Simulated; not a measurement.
# PrO4H4, revPBE0: a self-consistent calculation at fixed positions

Program: an electronic-structure code (development build), plane waves with its own PAW datasets. The system is an isolated atom, molecule or cluster in a periodic box.

## Input

Lengths are in Å, energies in eV and positions fractional. Keys for the starting density, mixing and convergence are left out.

```yaml
crystal:
  lattice:
    - [14.658421, 0.0, 0.0]
    - [0.0, 14.658421, 0.0]
    - [0.0, 0.0, 14.658421]
  atoms:
    - { symbol: Pr, position: [0.5, 0.5, 0.5], spin: 2 }
    - { symbol: O, position: [0.595752588, 0.595752588, 0.595752588] }
    - { symbol: H, position: [0.587392555, 0.587392555, 0.660918586] }
    - { symbol: O, position: [0.595752588, 0.404247412, 0.404247412] }
    - { symbol: H, position: [0.636409909, 0.363590091, 0.437116122] }
    - { symbol: O, position: [0.404247412, 0.595752588, 0.404247412] }
    - { symbol: H, position: [0.363590091, 0.636409909, 0.437116122] }
    - { symbol: O, position: [0.404247412, 0.404247412, 0.595752588] }
    - { symbol: H, position: [0.412607445, 0.412607445, 0.660918586] }
kpoints:
  mp_grid: { grid: [1, 1, 1], shift: [0, 0, 0] }
magnetization:
  spin_polarized: true
scf:
  occupations: { method: gaussian, width: 0.0413 }
hamiltonian:
  pseudopotentials: { kind: paw }
  xc: revpbe0
basis:
  ecutwfc: 420
```

## Result

- Free energy: -9278.7309 eV per cell, -1030.9701 eV per atom (its zero depends on the PAW datasets)
- Energy extrapolated to zero smearing: -9278.7309 eV per cell
- Valence electrons: 41
- k-points at the start of the run: 1
- Spin: collinear
- Total spin moment of the cell: about 1.0 μB

Electrons near each atom are the smooth valence density's integral over a sphere (radii in Å: Pr 1.40, O 0.95, H 0.66). The spheres may overlap, only waves up to 11 Å⁻¹ are summed, and the values aren't ionic charges. The spin moments are the program's own, from other spheres that don't overlap.

| Atom | Electrons | Spin moment, μB |
|---|---|---|
| Pr 1 | 10.16 | 1.85 |
| O 2 | 5.74 | -0.08 |
| H 3 | 1.05 | 0.00 |
| O 4 | 5.73 | -0.10 |
| H 5 | 1.05 | 0.00 |
| O 6 | 5.73 | -0.10 |
| H 7 | 1.05 | 0.00 |
| O 8 | 5.74 | -0.09 |
| H 9 | 1.05 | 0.00 |

Long-wave Fourier components of the smooth valence density, as its integral over the cell times exp(-iG·r), in electrons:

| h k l | d, Å | Re | Im |
|---|---|---|---|
| 0 0 1 | 14.658 | -34.8 | 0.72 |
| 0 1 0 | 14.658 | -34.8 | 0.01 |
| 1 0 0 | 14.658 | -34.8 | 0.00 |
| 0 1 1 | 10.365 | 29.8 | -0.72 |
| 0 1 -1 | 10.365 | 29.8 | 0.70 |
| 1 0 1 | 10.365 | 29.8 | -0.71 |
| 1 0 -1 | 10.365 | 29.8 | 0.71 |
| 1 1 0 | 10.365 | 30.2 | -0.01 |
| 1 -1 0 | 10.365 | 29.5 | 0.01 |
| 1 1 1 | 8.463 | -26.2 | -4.52 |
| 1 1 -1 | 8.463 | -26.2 | 4.54 |
| 1 -1 1 | 8.463 | -25.2 | 5.86 |
| 1 -1 -1 | 8.463 | -25.2 | -5.87 |
| 0 0 2 | 7.329 | 19.4 | -0.46 |

This state isn't known to be the ground state.
